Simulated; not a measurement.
# Si8Tb4, PBE: a self-consistent calculation at fixed positions

Program: an electronic-structure code (development build), plane waves with its own PAW datasets. The cell is strained, with displaced atoms. It was generated, and needn't be a real material.

## Input

Lengths are in Å, energies in eV and positions fractional. Keys for the starting density, mixing and convergence are left out.

```yaml
crystal:
  lattice:
    - [7.68868, 0.011567, -0.114228]
    - [-3.834323, 6.819059, 0.166571]
    - [-0.061553, 0.068106, 4.19783]
  atoms:
    - { symbol: Si, position: [0.199228, 0.357148, 0.521574] }
    - { symbol: Si, position: [0.17536, 0.84065, 0.478899] }
    - { symbol: Si, position: [0.664283, 0.332959, 0.476661] }
    - { symbol: Si, position: [0.665878, 0.83014, 0.52575] }
    - { symbol: Si, position: [0.323109, 0.155392, 0.440901] }
    - { symbol: Si, position: [0.329573, 0.649716, 0.511714] }
    - { symbol: Si, position: [0.826195, 0.172839, 0.504559] }
    - { symbol: Si, position: [0.812221, 0.678958, 0.525987] }
    - { symbol: Tb, position: [0.98542, 0.991861, 0.005527] }
    - { symbol: Tb, position: [0.025358, 0.514729, 0.989709] }
    - { symbol: Tb, position: [0.520959, 0.007479, 0.037878] }
    - { symbol: Tb, position: [0.489232, 0.510359, 0.976358] }
kpoints:
  mp_grid: { grid: [3, 3, 4], shift: [0.0, 0.5, 0.0] }
magnetization:
  spin_polarized: false
scf:
  occupations: { method: fermi_dirac }
  lower_state_search: "off"
hamiltonian:
  pseudopotentials: { kind: paw }
  xc: pbe
basis:
  ecutwfc: 420
```

## Result

- Free energy: -44846.2117 eV per cell, -3737.1843 eV per atom (its zero depends on the PAW datasets)
- Energy extrapolated to zero smearing: -44844.7370 eV per cell
- Valence electrons: 108
- k-points at the start of the run: 19
- Spin: not polarised

Electrons near each atom are the smooth valence density's integral over a sphere (radii in Å: Si 1.40, Tb 1.40). The spheres may overlap, only waves up to 11 Å⁻¹ are summed, and the values aren't ionic charges.

| Atom | Electrons |
|---|---|
| Si 1 | 3.96 |
| Si 2 | 3.73 |
| Si 3 | 3.74 |
| Si 4 | 4.06 |
| Si 5 | 3.84 |
| Si 6 | 4.09 |
| Si 7 | 3.73 |
| Si 8 | 3.86 |
| Tb 9 | 16.97 |
| Tb 10 | 16.95 |
| Tb 11 | 17.00 |
| Tb 12 | 17.07 |

Long-wave Fourier components of the smooth valence density, as its integral over the cell times exp(-iG·r), in electrons:

| h k l | d, Å | Re | Im |
|---|---|---|---|
| 0 1 0 | 6.822 | -0.25 | 2.97 |
| 1 0 0 | 6.707 | -1.18 | -0.32 |
| 1 -1 0 | 6.686 | 0.68 | 5.75 |
| 0 0 1 | 4.195 | 40.3 | -0.99 |
| 1 1 0 | 3.921 | 0.66 | 8.40 |
| 1 -2 0 | 3.908 | 0.31 | -3.76 |
| 2 -1 0 | 3.843 | 0.02 | -0.94 |
| 0 1 1 | 3.626 | -1.20 | -5.10 |
| 1 -1 -1 | 3.622 | 1.26 | -0.16 |
| 1 0 -1 | 3.572 | 0.94 | -1.83 |
| 1 0 1 | 3.541 | 0.92 | 1.78 |
| 0 1 -1 | 3.523 | 1.27 | 8.82 |
| 1 -1 1 | 3.489 | -1.41 | 7.90 |
| 0 2 0 | 3.411 | 45.2 | -3.76 |

This state isn't known to be the ground state.
